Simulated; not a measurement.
# SnH6K2O6, a composed functional: a self-consistent calculation at fixed positions

Program: an electronic-structure code (development build), plane waves with its own PAW datasets. The cell is a slab in vacuum. It was generated, and needn't be a real material.

## Input

Lengths are in Å, energies in eV and positions fractional. Keys for the starting density, mixing and convergence are left out.

```yaml
crystal:
  lattice:
    - [5.738529, 0.0, 0.0]
    - [1.81423, 5.190083, 0.0]
    - [0.0, 0.0, 21.05389124]
  atoms:
    - { symbol: Sn, position: [0.015204, 0.018609, 0.40372584] }
    - { symbol: H, position: [0.922362, 0.348934, 0.4877406] }
    - { symbol: H, position: [0.447195, 0.869579, 0.45979137] }
    - { symbol: H, position: [0.474948, 0.57107, 0.59204664] }
    - { symbol: H, position: [0.398465, 0.946034, 0.5552005] }
    - { symbol: H, position: [0.860178, 0.39307, 0.58021428] }
    - { symbol: H, position: [0.848086, 0.708744, 0.45197573] }
    - { symbol: K, position: [0.371257, 0.378935, 0.47035743] }
    - { symbol: K, position: [0.930227, 0.89689, 0.57453387] }
    - { symbol: O, position: [0.883372, 0.360534, 0.44459261] }
    - { symbol: O, position: [0.275057, 0.868079, 0.47290174] }
    - { symbol: O, position: [0.54462, 0.371693, 0.58785894] }
    - { symbol: O, position: [0.428662, 0.923765, 0.59627416] }
    - { symbol: O, position: [0.04017, 0.371761, 0.56893544] }
    - { symbol: O, position: [0.796411, 0.891076, 0.45221775] }
kpoints:
  mp_grid: { grid: [4, 4, 1], shift: [0.0, 0.0, 0.0] }
magnetization:
  spin_polarized: false
scf:
  occupations: { method: fermi_dirac }
  lower_state_search: "off"
hamiltonian:
  pseudopotentials: { kind: paw }
  xc:
    exchange: { pbe: { weight: 1.0, kappa: 0.468, mu: 0.2432 } }
    correlation: lda
efield:
  axis: 3
  dipole_correction: true
  amplitude: 0.182
basis:
  ecutwfc: 420
```

## Result

- Free energy: -12747.8642 eV per cell, -849.8576 eV per atom (its zero depends on the PAW datasets)
- Energy extrapolated to zero smearing: -12747.7131 eV per cell
- Valence electrons: 74
- k-points at the start of the run: 10
- Spin: not polarised

Electrons near each atom are the smooth valence density's integral over a sphere (radii in Å: Sn 1.40, H 0.66, K 1.40, O 0.95). The spheres may overlap, only waves up to 11 Å⁻¹ are summed, and the values aren't ionic charges.

| Atom | Electrons |
|---|---|
| Sn 1 | 12.70 |
| H 2 | 1.16 |
| H 3 | 0.91 |
| H 4 | 0.89 |
| H 5 | 1.32 |
| H 6 | 0.92 |
| H 7 | 1.12 |
| K 8 | 7.87 |
| K 9 | 7.85 |
| O 10 | 5.94 |
| O 11 | 5.82 |
| O 12 | 5.57 |
| O 13 | 5.70 |
| O 14 | 5.62 |
| O 15 | 5.95 |

Long-wave Fourier components of the smooth valence density, as its integral over the cell times exp(-iG·r), in electrons:

| h k l | d, Å | Re | Im |
|---|---|---|---|
| 0 0 1 | 21.054 | -66.0 | -0.48 |
| 0 0 2 | 10.527 | 45.0 | 1.23 |
| 0 0 3 | 7.018 | -18.3 | -2.77 |
| 1 0 0 | 5.417 | 12.3 | -1.25 |
| 0 0 4 | 5.263 | -5.70 | 5.56 |
| 1 0 1 | 5.246 | -10.3 | -6.86 |
| 1 0 -1 | 5.246 | -10.8 | 9.55 |
| 0 1 0 | 5.190 | 12.8 | -3.31 |
| 0 1 1 | 5.039 | -10.8 | -1.91 |
| 0 1 -1 | 5.039 | -9.71 | 7.75 |
| 1 0 2 | 4.817 | 5.36 | 10.9 |
| 1 0 -2 | 4.817 | 6.44 | -14.3 |
| 0 1 2 | 4.655 | 4.76 | 5.80 |
| 0 1 -2 | 4.655 | 3.20 | -9.49 |

This state isn't known to be the ground state.
